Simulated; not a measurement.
# Os4Sc2, a composed functional: a self-consistent calculation at fixed positions

Program: an electronic-structure code (development build), plane waves with its own PAW datasets. The cell is a known structure type with other elements put in, then strained and with its atoms displaced. It was generated, and needn't be a real material.

## Input

Lengths are in Å, energies in eV and positions fractional. Keys for the starting density, mixing and convergence are left out.

```yaml
crystal:
  lattice:
    - [0.007324, 3.731752, 3.748287]
    - [3.710508, -0.01054, 3.766152]
    - [3.680474, 3.719582, 0.019494]
  atoms:
    - { symbol: Os, position: [0.579623, 0.643147, 0.617289] }
    - { symbol: Os, position: [0.095612, 0.675621, 0.600118] }
    - { symbol: Os, position: [0.632982, 0.616804, 0.083416] }
    - { symbol: Os, position: [0.564168, 0.140922, 0.702618] }
    - { symbol: Sc, position: [0.028674, 0.97118, 0.973975] }
    - { symbol: Sc, position: [0.273839, 0.231791, 0.232857] }
kpoints:
  mp_grid: { grid: [4, 4, 4], shift: [0.5, 0.0, 0.5] }
magnetization:
  spin_polarized: false
scf:
  occupations: { method: fermi_dirac, width: 0.0141 }
  lower_state_search: "off"
hamiltonian:
  pseudopotentials: { kind: paw }
  xc:
    exchange: { pbe: { weight: 1.0, kappa: 0.98, mu: 0.2126 } }
    correlation: lyp
basis:
  ecutwfc: 420
```

## Result

- Free energy: -49732.7126 eV per cell, -8288.7854 eV per atom (its zero depends on the PAW datasets)
- Energy extrapolated to zero smearing: -49732.7107 eV per cell
- Valence electrons: 86
- k-points at the start of the run: 32
- Spin: not polarised

Electrons near each atom are the smooth valence density's integral over a sphere (radii in Å: Os 1.40, Sc 1.40). The spheres may overlap, only waves up to 11 Å⁻¹ are summed, and the values aren't ionic charges.

| Atom | Electrons |
|---|---|
| Os 1 | 15.13 |
| Os 2 | 15.09 |
| Os 3 | 15.11 |
| Os 4 | 15.17 |
| Sc 5 | 9.68 |
| Sc 6 | 9.71 |

Long-wave Fourier components of the smooth valence density, as its integral over the cell times exp(-iG·r), in electrons:

| h k l | d, Å | Re | Im |
|---|---|---|---|
| 0 1 0 | 4.322 | -5.20 | 12.3 |
| 1 1 1 | 4.305 | -10.5 | -6.05 |
| 1 0 0 | 4.294 | -12.9 | 3.00 |
| 0 0 1 | 4.275 | -2.78 | 13.8 |
| 1 1 0 | 3.747 | 0.29 | -0.08 |
| 1 0 1 | 3.731 | -3.56 | -0.07 |
| 0 1 1 | 3.692 | -0.01 | -1.34 |
| 2 1 1 | 2.645 | 12.0 | -3.02 |
| 0 1 -1 | 2.643 | 11.0 | -6.02 |
| 1 2 1 | 2.643 | 10.4 | 4.68 |
| 1 -1 0 | 2.632 | 11.8 | -8.73 |
| 1 0 -1 | 2.617 | 7.87 | 6.63 |
| 1 1 2 | 2.616 | 10.1 | -6.81 |
| 1 2 0 | 2.263 | 10.5 | 18.2 |

This state isn't known to be the ground state.
